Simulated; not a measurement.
# As2SrTa2, PBE: a self-consistent calculation at fixed positions

Program: an electronic-structure code (development build), plane waves with its own PAW datasets. The cell is a known structure type with other elements put in, at an estimated volume. It was generated, and needn't be a real material.

## Input

Lengths are in Å, energies in eV and positions fractional. Keys for the starting density, mixing and convergence are left out.

```yaml
crystal:
  lattice:
    - [2.190247, 3.793619, 0.0]
    - [-2.190247, 3.793619, 0.0]
    - [0.0, 0.0, 7.382569]
  atoms:
    - { symbol: As, position: [0.3333, 0.3334, 0.26] }
    - { symbol: As, position: [0.6667, 0.6666, 0.74] }
    - { symbol: Sr, position: [0.0, 0.0, 0.0] }
    - { symbol: Ta, position: [0.3333, 0.3334, 0.62] }
    - { symbol: Ta, position: [0.6667, 0.6666, 0.38] }
kpoints:
  mp_grid: { grid: [5, 5, 3], shift: [0.0, 0.0, 0.5] }
magnetization:
  spin_polarized: false
scf:
  occupations: { method: fermi_dirac, width: 0.0461 }
  lower_state_search: "off"
hamiltonian:
  pseudopotentials: { kind: paw }
  xc: pbe
basis:
  ecutwfc: 420
```

## Result

- Free energy: -33123.0414 eV per cell, -6624.6083 eV per atom (its zero depends on the PAW datasets)
- Energy extrapolated to zero smearing: -33123.0309 eV per cell
- Valence electrons: 66
- k-points at the start of the run: 24
- Spin: not polarised

Electrons near each atom are the smooth valence density's integral over a sphere (radii in Å: As 1.40, Sr 1.40, Ta 1.40). The spheres may overlap, only waves up to 11 Å⁻¹ are summed, and the values aren't ionic charges.

| Atom | Electrons |
|---|---|
| As 1 | 14.33 |
| As 2 | 14.33 |
| Sr 3 | 8.09 |
| Ta 4 | 11.07 |
| Ta 5 | 11.07 |

Long-wave Fourier components of the smooth valence density, as its integral over the cell times exp(-iG·r), in electrons:

| h k l | d, Å | Re | Im |
|---|---|---|---|
| 0 0 1 | 7.383 | -9.94 | 0.00 |
| 0 1 0 | 3.794 | -13.9 | 0.00 |
| 1 1 0 | 3.794 | -13.9 | 0.00 |
| 1 0 0 | 3.794 | -13.9 | 0.00 |
| 0 0 2 | 3.691 | -15.7 | 0.00 |
| 0 1 1 | 3.374 | 1.38 | 0.00 |
| 0 1 -1 | 3.374 | 21.3 | 0.00 |
| 1 1 1 | 3.374 | 21.3 | 0.00 |
| 1 1 -1 | 3.374 | 1.37 | 0.00 |
| 1 0 1 | 3.374 | 1.37 | 0.00 |
| 1 0 -1 | 3.374 | 21.3 | 0.00 |
| 0 1 2 | 2.646 | 5.17 | 0.00 |
| 0 1 -2 | 2.646 | 20.2 | 0.00 |
| 1 0 2 | 2.646 | 5.16 | 0.00 |

This state isn't known to be the ground state.
